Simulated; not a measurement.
# As2, a composed functional: a self-consistent calculation at fixed positions

Program: an electronic-structure code (development build), plane waves with its own PAW datasets. The system is an isolated atom, molecule or cluster in a periodic box.

## Input

Lengths are in Å, energies in eV and positions fractional. Keys for the starting density, mixing and convergence are left out.

```yaml
crystal:
  lattice:
    - [13.058323, 0.0, 0.0]
    - [0.0, 9.973846, 0.0]
    - [0.0, 0.0, 10.182273]
  atoms:
    - { symbol: As, position: [0.219899, 0.724097, 0.442295] }
    - { symbol: As, position: [0.129855, 0.878164, 0.622267] }
kpoints:
  mp_grid: { grid: [1, 1, 1], shift: [0.0, 0.0, 0.0] }
magnetization:
  spin_polarized: false
scf:
  occupations: { method: fermi_dirac, width: 0.0564 }
  lower_state_search: "off"
hamiltonian:
  pseudopotentials: { kind: paw }
  xc: { exchange: b88, correlation: lda }
basis:
  ecutwfc: 420
```

## Result

- Free energy: -9805.3038 eV per cell, -4902.6519 eV per atom (its zero depends on the PAW datasets)
- Energy extrapolated to zero smearing: -9805.3038 eV per cell
- Valence electrons: 30
- k-points at the start of the run: 1
- Spin: not polarised

Electrons near each atom are the smooth valence density's integral over a sphere (radii in Å: As 1.40). The spheres may overlap, only waves up to 11 Å⁻¹ are summed, and the values aren't ionic charges.

| Atom | Electrons |
|---|---|
| As 1 | 13.52 |
| As 2 | 13.52 |

Long-wave Fourier components of the smooth valence density, as its integral over the cell times exp(-iG·r), in electrons:

| h k l | d, Å | Re | Im |
|---|---|---|---|
| 1 0 0 | 13.058 | 12.8 | -25.0 |
| 0 0 1 | 10.182 | -23.8 | 4.89 |
| 0 1 0 | 9.974 | 8.02 | 24.1 |
| 1 0 1 | 8.030 | -7.14 | 25.9 |
| 1 0 -1 | 8.030 | -11.6 | 14.5 |
| 1 1 0 | 7.926 | 27.0 | 4.11 |
| 1 -1 0 | 7.926 | -14.2 | -14.4 |
| 0 1 1 | 7.125 | -6.92 | -12.0 |
| 0 1 -1 | 7.125 | -3.23 | -27.1 |
| 2 0 0 | 6.529 | -13.4 | -18.5 |
| 1 1 1 | 6.255 | -19.3 | 1.01 |
| 1 1 -1 | 6.255 | -23.5 | -8.66 |
| 1 -1 1 | 6.255 | 21.8 | 14.6 |
| 1 -1 -1 | 6.255 | 3.56 | 5.49 |

This state isn't known to be the ground state.
